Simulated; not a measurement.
# Pt3La, PBE: a self-consistent calculation at fixed positions

Program: an electronic-structure code (development build), plane waves with its own PAW datasets. The cell is strained, with displaced atoms. It was generated, and needn't be a real material.

## Input

Lengths are in Å, energies in eV and positions fractional. Keys for the starting density, mixing and convergence are left out.

```yaml
crystal:
  lattice:
    - [4.243483, 0.020454, 0.010209]
    - [0.020454, 4.141688, -0.017441]
    - [0.010209, -0.017441, 4.178209]
  atoms:
    - { symbol: Pt, position: [0.022946, 0.507595, 0.521279] }
    - { symbol: Pt, position: [0.535948, 0.978561, 0.515062] }
    - { symbol: Pt, position: [0.497525, 0.471684, 0.990248] }
    - { symbol: La, position: [0.953374, 0.026015, 0.002153] }
kpoints:
  mp_grid: { grid: [4, 4, 4], shift: [0.5, 0.5, 0.0] }
magnetization:
  spin_polarized: false
scf:
  occupations: { method: fermi_dirac }
  lower_state_search: "off"
hamiltonian:
  pseudopotentials: { kind: paw }
  xc: pbe
basis:
  ecutwfc: 420
```

## Result

- Free energy: -43821.8208 eV per cell, -10955.4552 eV per atom (its zero depends on the PAW datasets)
- Energy extrapolated to zero smearing: -43821.7880 eV per cell
- Valence electrons: 65
- k-points at the start of the run: 32
- Spin: not polarised

Electrons near each atom are the smooth valence density's integral over a sphere (radii in Å: Pt 1.40, La 1.40). The spheres may overlap, only waves up to 11 Å⁻¹ are summed, and the values aren't ionic charges.

| Atom | Electrons |
|---|---|
| Pt 1 | 16.99 |
| Pt 2 | 17.02 |
| Pt 3 | 17.02 |
| La 4 | 8.60 |

Long-wave Fourier components of the smooth valence density, as its integral over the cell times exp(-iG·r), in electrons:

| h k l | d, Å | Re | Im |
|---|---|---|---|
| 1 0 0 | 4.243 | -7.46 | 2.80 |
| 0 0 1 | 4.178 | -7.23 | 3.89 |
| 0 1 0 | 4.141 | -7.37 | -0.98 |
| 1 0 1 | 2.985 | -7.08 | -0.15 |
| 1 1 0 | 2.978 | -6.80 | 5.67 |
| 1 0 -1 | 2.970 | -7.06 | 0.38 |
| 0 1 -1 | 2.954 | -6.51 | -3.38 |
| 1 -1 0 | 2.949 | -6.60 | 4.82 |
| 0 1 1 | 2.929 | -6.68 | -5.56 |
| 1 1 -1 | 2.428 | 28.2 | 1.03 |
| 1 1 1 | 2.422 | 27.3 | -1.88 |
| 1 -1 1 | 2.420 | 26.8 | -5.51 |
| 1 -1 -1 | 2.399 | 27.0 | -2.67 |
| 2 0 0 | 2.122 | 21.5 | -3.96 |

This state isn't known to be the ground state.
